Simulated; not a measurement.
# Ba3In2Br2O4, r2SCAN: a self-consistent calculation at fixed positions

Program: an electronic-structure code (development build), plane waves with its own PAW datasets. The cell is a crystal's, with a point defect. It was generated, and needn't be a real material.

## Input

Lengths are in Å, energies in eV and positions fractional. Keys for the starting density, mixing and convergence are left out.

```yaml
crystal:
  lattice:
    - [0.010619, 4.166836, 0.014444]
    - [4.182863, 0.010619, 0.014759]
    - [2.051895, 2.044839, -12.744318]
  atoms:
    - { symbol: Ba, position: [0.499933, 0.498969, 0.999013] }
    - { symbol: Ba, position: [0.353373, 0.344887, 0.310588] }
    - { symbol: Ba, position: [0.657748, 0.656836, 0.688409] }
    - { symbol: In, position: [0.071301, 0.081327, 0.841671] }
    - { symbol: In, position: [0.916017, 0.924149, 0.1577] }
    - { symbol: Br, position: [0.207009, 0.198616, 0.58786] }
    - { symbol: Br, position: [0.799764, 0.791154, 0.410905] }
    - { symbol: O, position: [0.599283, 0.097313, 0.818509] }
    - { symbol: O, position: [0.092161, 0.588543, 0.817862] }
    - { symbol: O, position: [0.404635, 0.915411, 0.1758] }
    - { symbol: O, position: [0.994372, 0.006022, 0.001466] }
kpoints:
  mp_grid: { grid: [5, 4, 2], shift: [0.5, 0.0, 0.0] }
magnetization:
  spin_polarized: false
scf:
  occupations: { method: fermi_dirac }
  lower_state_search: "off"
hamiltonian:
  pseudopotentials: { kind: paw }
  xc: r2scan
basis:
  ecutwfc: 500
```

## Result

- Free energy: -36990.3988 eV per cell, -3362.7635 eV per atom (its zero depends on the PAW datasets)
- Energy extrapolated to zero smearing: -36990.3847 eV per cell
- Valence electrons: 94
- k-points at the start of the run: 22
- Spin: not polarised

Electrons near each atom are the smooth valence density's integral over a sphere (radii in Å: Ba 1.40, In 1.40, Br 1.40, O 0.95). The spheres may overlap, only waves up to 11 Å⁻¹ are summed, and the values aren't ionic charges.

| Atom | Electrons |
|---|---|
| Ba 1 | 7.34 |
| Ba 2 | 7.41 |
| Ba 3 | 7.44 |
| In 4 | 11.83 |
| In 5 | 11.81 |
| Br 6 | 6.20 |
| Br 7 | 6.20 |
| O 8 | 5.73 |
| O 9 | 5.73 |
| O 10 | 5.70 |
| O 11 | 5.76 |

Long-wave Fourier components of the smooth valence density, as its integral over the cell times exp(-iG·r), in electrons:

| h k l | d, Å | Re | Im |
|---|---|---|---|
| 0 0 1 | 12.758 | 18.2 | 5.44 |
| 0 0 2 | 6.379 | -12.5 | 3.88 |
| 0 0 3 | 4.253 | -12.5 | -2.07 |
| 0 1 0 | 4.132 | 17.3 | 2.08 |
| 0 1 1 | 4.123 | 17.2 | -3.65 |
| 1 0 0 | 4.117 | 8.67 | -1.60 |
| 1 0 1 | 4.108 | 8.15 | 3.55 |
| 0 1 -1 | 3.764 | 4.63 | 4.70 |
| 1 0 -1 | 3.752 | 6.12 | -4.75 |
| 0 1 2 | 3.743 | 5.03 | -5.65 |
| 1 0 2 | 3.732 | 5.11 | 4.72 |
| 0 1 -2 | 3.246 | -10.9 | 2.37 |
| 1 0 -2 | 3.239 | -1.88 | -2.01 |
| 0 1 3 | 3.224 | -10.8 | -1.27 |

This state isn't known to be the ground state.
